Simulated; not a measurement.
# Ga2H2Ge2Ca2, HSE06: a self-consistent calculation at fixed positions

Program: an electronic-structure code (development build), plane waves with its own PAW datasets. The cell is strained, with displaced atoms. It was generated, and needn't be a real material.

## Input

Lengths are in Å, energies in eV and positions fractional. Keys for the starting density, mixing and convergence are left out.

```yaml
crystal:
  lattice:
    - [2.068621, 3.601463, -4.829923]
    - [-2.089396, 3.614428, 0.000727]
    - [2.08381, 3.612173, 4.844512]
  atoms:
    - { symbol: Ga, position: [0.042273, 0.664089, 0.620631] }
    - { symbol: Ga, position: [0.562058, 0.652981, 0.114551] }
    - { symbol: H, position: [0.357325, 0.652753, 0.282254] }
    - { symbol: H, position: [0.847937, 0.674981, 0.787768] }
    - { symbol: Ge, position: [0.443424, 0.351668, 0.885277] }
    - { symbol: Ge, position: [0.973956, 0.290422, 0.37859] }
    - { symbol: Ca, position: [0.991468, 0.03482, 0.97289] }
    - { symbol: Ca, position: [0.47998, 0.994359, 0.474402] }
kpoints:
  mp_grid: { grid: [2, 4, 2], shift: [0, 0, 0] }
magnetization:
  spin_polarized: false
scf:
  occupations: { method: fermi_dirac }
hamiltonian:
  pseudopotentials: { kind: paw }
  xc: hse06
basis:
  ecutwfc: 420
```

## Result

The hybrid ran on the mesh above. Its free energy and density were then corrected to a 3×5×3 mesh, by adding the change that a PBE run showed between the two meshes.

- Free energy: -19829.1213 eV per cell, -2478.6402 eV per atom (its zero depends on the PAW datasets)
- Valence electrons: 76
- k-points at the start of the run: 12
- Spin: not polarised

Electrons near each atom are the smooth valence density's integral over a sphere (radii in Å: Ga 1.40, H 0.66, Ge 1.40, Ca 1.40). The spheres may overlap, only waves up to 11 Å⁻¹ are summed, and the values aren't ionic charges.

| Atom | Electrons |
|---|---|
| Ga 1 | 12.27 |
| Ga 2 | 12.23 |
| H 3 | 0.66 |
| H 4 | 0.68 |
| Ge 5 | 13.10 |
| Ge 6 | 13.07 |
| Ca 7 | 8.38 |
| Ca 8 | 8.39 |

Long-wave Fourier components of the smooth valence density, as its integral over the cell times exp(-iG·r), in electrons:

| h k l | d, Å | Re | Im |
|---|---|---|---|
| 0 0 1 | 5.789 | 0.67 | 0.00 |
| 1 0 0 | 5.768 | 1.05 | -1.54 |
| 1 0 -1 | 4.837 | -24.5 | 0.36 |
| 0 1 1 | 3.834 | -5.46 | -2.70 |
| 1 1 0 | 3.833 | 1.55 | -2.64 |
| 0 1 0 | 3.614 | -8.20 | -2.18 |
| 1 1 1 | 3.611 | -8.79 | 1.16 |
| 1 0 1 | 3.603 | -9.92 | 3.80 |
| 1 0 -2 | 2.948 | -4.15 | -0.68 |
| 2 0 -1 | 2.939 | 1.05 | 0.58 |
| 1 1 -1 | 2.897 | 40.4 | 1.07 |
| 0 1 2 | 2.897 | 40.4 | 2.82 |
| 0 0 2 | 2.895 | 12.2 | 5.30 |
| 1 -1 -1 | 2.893 | 11.8 | -1.22 |

This state isn't known to be the ground state.
